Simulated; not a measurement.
# Hg2Yb2, r2SCAN +U: a self-consistent calculation at fixed positions

Program: an electronic-structure code (development build), plane waves with its own PAW datasets. The cell matches entry 1523868 of the Crystallography Open Database, at 1.026 times its volume per atom.

## Input

Lengths are in Å, energies in eV and positions fractional. Keys for the starting density, mixing and convergence are left out.

```yaml
crystal:
  lattice:
    - [3.76307542, 3.76307542, 0.0]
    - [0.0, 3.76307542, 3.76307542]
    - [3.76307542, 0.0, 3.76307542]
  atoms:
    - { symbol: Hg, position: [0.0, 0.0, 0.0] }
    - { symbol: Hg, position: [0.5, 0.5, 0.5] }
    - { symbol: Yb, position: [0.25, 0.25, 0.25] }
    - { symbol: Yb, position: [0.75, 0.75, 0.75] }
kpoints:
  mp_grid: { grid: [4, 4, 4], shift: [0.0, 0.0, 0.0] }
magnetization:
  spin_polarized: true
scf:
  occupations: { method: fermi_dirac }
hamiltonian:
  pseudopotentials: { kind: paw }
  xc: r2scan
  hubbard:
    projectors: all-electron-ortho-atomic
    sites: [{ species: Yb, l: f, u_eff: 5.81 }]
basis:
  ecutwfc: 500
```

## Result

- Free energy: -55269.1345 eV per cell, -13817.2836 eV per atom (its zero depends on the PAW datasets)
- Energy extrapolated to zero smearing: -55269.0815 eV per cell
- Valence electrons: 88
- k-points at the start of the run: 36 (the crystal's symmetry wasn't imposed)
- Spin: collinear, with every site's spin moment under 0.01 μB

Electrons near each atom are the smooth valence density's integral over a sphere (radii in Å: Hg 1.40, Yb 1.40). The spheres may overlap, only waves up to 11 Å⁻¹ are summed, and the values aren't ionic charges.

| Atom | Electrons |
|---|---|
| Hg 1 | 18.65 |
| Hg 2 | 18.65 |
| Yb 3 | 22.08 |
| Yb 4 | 22.08 |

Long-wave Fourier components of the smooth valence density, as its integral over the cell times exp(-iG·r), in electrons:

| h k l | d, Å | Re | Im |
|---|---|---|---|
| 0 1 1 | 3.763 | -7.59 | 0.00 |
| 1 0 1 | 3.763 | -7.59 | 0.00 |
| 1 1 0 | 3.763 | -7.59 | 0.00 |
| 0 1 -1 | 2.661 | 53.0 | 0.00 |
| 1 0 -1 | 2.661 | 53.0 | 0.00 |
| 1 1 2 | 2.661 | 53.0 | 0.00 |
| 1 2 1 | 2.661 | 53.0 | 0.00 |
| 1 -1 0 | 2.661 | 53.0 | 0.00 |
| 2 1 1 | 2.661 | 53.0 | 0.00 |
| 0 0 2 | 2.173 | -8.88 | 0.00 |
| 0 2 0 | 2.173 | -8.88 | 0.00 |
| 2 0 0 | 2.173 | -8.88 | 0.00 |
| 2 2 2 | 2.173 | -8.88 | 0.00 |
| 0 2 2 | 1.881 | 36.4 | 0.00 |

This state isn't known to be the ground state.
